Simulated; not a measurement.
# As2Se4Bi2, a composed functional: a self-consistent calculation at fixed positions

Program: an electronic-structure code (development build), plane waves with its own PAW datasets. The cell is a known structure type with other elements put in, at an estimated volume. It was generated, and needn't be a real material.

## Input

Lengths are in Å, energies in eV and positions fractional. Keys for the starting density, mixing and convergence are left out.

```yaml
crystal:
  lattice:
    - [0.0, 6.029712, 0.0]
    - [6.684375, -3.014856, 0.0]
    - [2.372194, 0.0, -5.556966]
  atoms:
    - { symbol: As, position: [0.56712, 0.56902, 0.66451] }
    - { symbol: As, position: [0.0019, 0.56902, 0.16451] }
    - { symbol: Se, position: [0.52784, 0.4883, 0.26396] }
    - { symbol: Se, position: [0.96046, 0.4883, 0.76396] }
    - { symbol: Se, position: [0.75356, 0.97984, 0.50724] }
    - { symbol: Se, position: [0.22628, 0.97984, 0.00724] }
    - { symbol: Bi, position: [0.741, 0.0, 0.999] }
    - { symbol: Bi, position: [0.259, 0.0, 0.499] }
kpoints:
  mp_grid: { grid: [4, 3, 3], shift: [0.5, 0.5, 0.5] }
magnetization:
  spin_polarized: false
scf:
  occupations: { method: fermi_dirac, width: 0.0685 }
  lower_state_search: "off"
hamiltonian:
  pseudopotentials: { kind: paw }
  xc: { exchange: rpbe, correlation: lyp }
basis:
  ecutwfc: 420
```

## Result

- Free energy: -56415.7621 eV per cell, -7051.9703 eV per atom (its zero depends on the PAW datasets)
- Energy extrapolated to zero smearing: -56415.7257 eV per cell
- Valence electrons: 124
- k-points at the start of the run: 18
- Spin: not polarised

Electrons near each atom are the smooth valence density's integral over a sphere (radii in Å: As 1.40, Se 1.40, Bi 1.40). The spheres may overlap, only waves up to 11 Å⁻¹ are summed, and the values aren't ionic charges.

| Atom | Electrons |
|---|---|
| As 1 | 13.75 |
| As 2 | 13.75 |
| Se 3 | 14.86 |
| Se 4 | 14.86 |
| Se 5 | 14.98 |
| Se 6 | 14.98 |
| Bi 7 | 12.73 |
| Bi 8 | 12.73 |

Long-wave Fourier components of the smooth valence density, as its integral over the cell times exp(-iG·r), in electrons:

| h k l | d, Å | Re | Im |
|---|---|---|---|
| 0 1 0 | 6.148 | 0.60 | 12.7 |
| 1 0 0 | 5.414 | 1.96 | 11.1 |
| 1 -1 0 | 5.414 | 1.96 | -11.1 |
| 1 0 1 | 4.264 | 8.95 | -1.72 |
| 1 -1 -1 | 4.264 | -8.95 | -1.72 |
| 1 0 -1 | 3.581 | 20.4 | -12.8 |
| 1 -1 1 | 3.581 | -20.4 | -12.8 |
| 1 1 1 | 3.431 | 6.19 | -7.28 |
| 1 -2 -1 | 3.431 | -6.19 | -7.28 |
| 1 1 0 | 3.390 | -1.14 | -7.95 |
| 1 -2 0 | 3.390 | -1.14 | 7.95 |
| 0 2 0 | 3.074 | 72.7 | -6.66 |
| 2 -1 0 | 3.015 | -75.5 | 0.00 |
| 0 1 2 | 3.015 | 75.3 | 10.7 |

This state isn't known to be the ground state.
